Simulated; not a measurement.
# Cu2N2, PBE: a self-consistent calculation at fixed positions

Program: an electronic-structure code (development build), plane waves with its own PAW datasets. The cell is a known structure type with other elements put in, at an estimated volume. It was generated, and needn't be a real material.

## Input

Lengths are in Å, energies in eV and positions fractional. Keys for the starting density, mixing and convergence are left out.

```yaml
crystal:
  lattice:
    - [2.97420561, 0.0, 0.0]
    - [-1.48710281, 2.57574144, 0.0]
    - [0.0, 0.0, 4.84513759]
  atoms:
    - { symbol: Cu, position: [0.6667, 0.3333, 0.0] }
    - { symbol: Cu, position: [0.3334, 0.6667, 0.5] }
    - { symbol: "N", position: [0.6667, 0.3333, 0.377] }
    - { symbol: "N", position: [0.3334, 0.6667, 0.877] }
kpoints:
  mp_grid: { grid: [7, 7, 4], shift: [0.0, 0.0, 0.5] }
magnetization:
  spin_polarized: false
scf:
  occupations: { method: fermi_dirac }
hamiltonian:
  pseudopotentials: { kind: paw }
  xc: pbe
basis:
  ecutwfc: 420
```

## Result

- Free energy: -14013.5802 eV per cell, -3503.3951 eV per atom (its zero depends on the PAW datasets)
- Energy extrapolated to zero smearing: -14013.5262 eV per cell
- Valence electrons: 48
- k-points at the start of the run: 32
- Spin: not polarised

Electrons near each atom are the smooth valence density's integral over a sphere (radii in Å: Cu 1.40, N 1.02). The spheres may overlap, only waves up to 11 Å⁻¹ are summed, and the values aren't ionic charges.

| Atom | Electrons |
|---|---|
| Cu 1 | 20.12 |
| Cu 2 | 20.12 |
| N 3 | 5.10 |
| N 4 | 5.10 |

Long-wave Fourier components of the smooth valence density, as its integral over the cell times exp(-iG·r), in electrons:

| h k l | d, Å | Re | Im |
|---|---|---|---|
| 0 1 0 | 2.576 | -16.3 | 0.00 |
| 1 0 0 | 2.576 | -16.3 | 0.01 |
| 1 -1 0 | 2.576 | -16.3 | 0.01 |
| 0 0 2 | 2.423 | 26.0 | 5.49 |
| 0 1 1 | 2.274 | -3.05 | -18.3 |
| 0 1 -1 | 2.274 | 3.05 | -18.3 |
| 1 0 1 | 2.274 | 3.06 | 18.3 |
| 1 0 -1 | 2.274 | -3.04 | 18.3 |
| 1 -1 1 | 2.274 | -3.06 | -18.3 |
| 1 -1 -1 | 2.274 | 3.04 | -18.3 |
| 0 1 2 | 1.765 | -10.2 | -1.58 |
| 0 1 -2 | 1.765 | -10.2 | 1.58 |
| 1 0 2 | 1.765 | -10.2 | -1.58 |
| 1 0 -2 | 1.765 | -10.2 | 1.59 |

This state isn't known to be the ground state.
